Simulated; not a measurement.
# Ta2Se3Pb2, r2SCAN: a self-consistent calculation at fixed positions

Program: an electronic-structure code (development build), plane waves with its own PAW datasets. The cell is a crystal's, with a point defect. It was generated, and needn't be a real material.

## Input

Lengths are in Å, energies in eV and positions fractional. Keys for the starting density, mixing and convergence are left out.

```yaml
crystal:
  lattice:
    - [5.160459, 3.017042, 0.081]
    - [-1.7253, 3.025957, 0.011221]
    - [0.094831, 0.089967, 9.424756]
  atoms:
    - { symbol: Ta, position: [0.192548, 0.528515, 0.488106] }
    - { symbol: Ta, position: [0.654138, 0.030655, 0.492907] }
    - { symbol: Se, position: [0.981388, 0.917811, 0.320876] }
    - { symbol: Se, position: [0.988515, 0.976629, 0.694019] }
    - { symbol: Se, position: [0.506816, 0.49336, 0.696762] }
    - { symbol: Pb, position: [0.985473, 0.01581, 0.994884] }
    - { symbol: Pb, position: [0.471515, 0.54016, 0.998935] }
kpoints:
  mp_grid: { grid: [3, 5, 2], shift: [0.5, 0.0, 0.5] }
magnetization:
  spin_polarized: false
scf:
  occupations: { method: fermi_dirac }
  lower_state_search: "off"
hamiltonian:
  pseudopotentials: { kind: paw }
  xc: r2scan
total_charge: -1
basis:
  ecutwfc: 500
```

## Result

- Free energy: -60155.7052 eV per cell, -8593.6722 eV per atom (its zero depends on the PAW datasets)
- Energy extrapolated to zero smearing: -60155.6376 eV per cell
- Valence electrons: 103
- k-points at the start of the run: 15
- Spin: not polarised

Electrons near each atom are the smooth valence density's integral over a sphere (radii in Å: Ta 1.40, Se 1.40, Pb 1.40). The spheres may overlap, only waves up to 11 Å⁻¹ are summed, and the values aren't ionic charges.

| Atom | Electrons |
|---|---|
| Ta 1 | 10.98 |
| Ta 2 | 10.96 |
| Se 3 | 15.29 |
| Se 4 | 15.09 |
| Se 5 | 15.15 |
| Pb 6 | 12.02 |
| Pb 7 | 11.99 |

Long-wave Fourier components of the smooth valence density, as its integral over the cell times exp(-iG·r), in electrons:

| h k l | d, Å | Re | Im |
|---|---|---|---|
| 0 0 1 | 9.422 | -14.9 | 14.1 |
| 1 0 0 | 5.976 | 12.0 | 1.09 |
| 1 0 1 | 5.109 | -4.19 | -13.2 |
| 1 0 -1 | 4.986 | -3.38 | 11.0 |
| 0 0 2 | 4.711 | 10.6 | -3.54 |
| 1 0 2 | 3.749 | -8.81 | 6.03 |
| 1 0 -2 | 3.652 | -9.32 | -13.1 |
| 0 1 0 | 3.483 | 10.4 | 8.32 |
| 0 1 1 | 3.274 | -0.13 | -10.3 |
| 0 1 -1 | 3.260 | -8.22 | 7.13 |
| 0 0 3 | 3.141 | 32.5 | -10.5 |
| 1 1 0 | 3.023 | 41.6 | 20.6 |
| 1 -1 0 | 2.995 | 37.9 | 8.48 |
| 2 0 0 | 2.988 | 39.2 | -3.09 |

This state isn't known to be the ground state.
